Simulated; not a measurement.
# OH2, a composed functional: a self-consistent calculation at fixed positions

Program: an electronic-structure code (development build), plane waves with its own PAW datasets. The system is an isolated atom, molecule or cluster in a periodic box.

## Input

Lengths are in Å, energies in eV and positions fractional. Keys for the starting density, mixing and convergence are left out.

```yaml
crystal:
  lattice:
    - [9.1798, 0.0, 0.0]
    - [0.0, 10.115305, 0.0]
    - [0.0, 0.0, 9.356367]
  atoms:
    - { symbol: O, position: [0.497452396, 0.508843728, 0.462342502] }
    - { symbol: H, position: [0.471235329, 0.572346438, 0.537657498] }
    - { symbol: H, position: [0.528764671, 0.427653562, 0.516060065] }
kpoints:
  mp_grid: { grid: [1, 1, 1], shift: [0, 0, 0] }
magnetization:
  spin_polarized: false
scf:
  occupations: { method: fermi_dirac }
hamiltonian:
  pseudopotentials: { kind: paw }
  xc:
    exchange: hjs_pbesol
    correlation: pbesol
    exx: { coeff: 0.211, omega: 0.233 }
basis:
  ecutwfc: 420
```

## Result

- Free energy: -593.8002 eV per cell, -197.9334 eV per atom (its zero depends on the PAW datasets)
- Valence electrons: 8
- k-points at the start of the run: 1
- Spin: not polarised

Electrons near each atom are the smooth valence density's integral over a sphere (radii in Å: O 0.95, H 0.66). The spheres may overlap, only waves up to 11 Å⁻¹ are summed, and the values aren't ionic charges.

| Atom | Electrons |
|---|---|
| O 1 | 5.92 |
| H 2 | 1.01 |
| H 3 | 0.96 |

Long-wave Fourier components of the smooth valence density, as its integral over the cell times exp(-iG·r), in electrons:

| h k l | d, Å | Re | Im |
|---|---|---|---|
| 0 1 0 | 10.115 | -7.61 | 0.36 |
| 0 0 1 | 9.356 | -7.48 | -1.28 |
| 1 0 0 | 9.180 | -7.62 | -0.10 |
| 0 1 1 | 6.869 | 7.16 | 0.92 |
| 0 1 -1 | 6.869 | 7.06 | -1.57 |
| 1 1 0 | 6.798 | 7.32 | -0.24 |
| 1 -1 0 | 6.798 | 7.18 | 0.44 |
| 1 0 1 | 6.553 | 7.12 | 1.31 |
| 1 0 -1 | 6.553 | 7.14 | -1.13 |
| 1 1 1 | 5.500 | -6.89 | -0.96 |
| 1 1 -1 | 5.500 | -6.82 | 1.40 |
| 1 -1 1 | 5.500 | -6.66 | -1.61 |
| 1 -1 -1 | 5.500 | -6.78 | 0.81 |
| 0 2 0 | 5.058 | 6.56 | -0.64 |

This state isn't known to be the ground state.
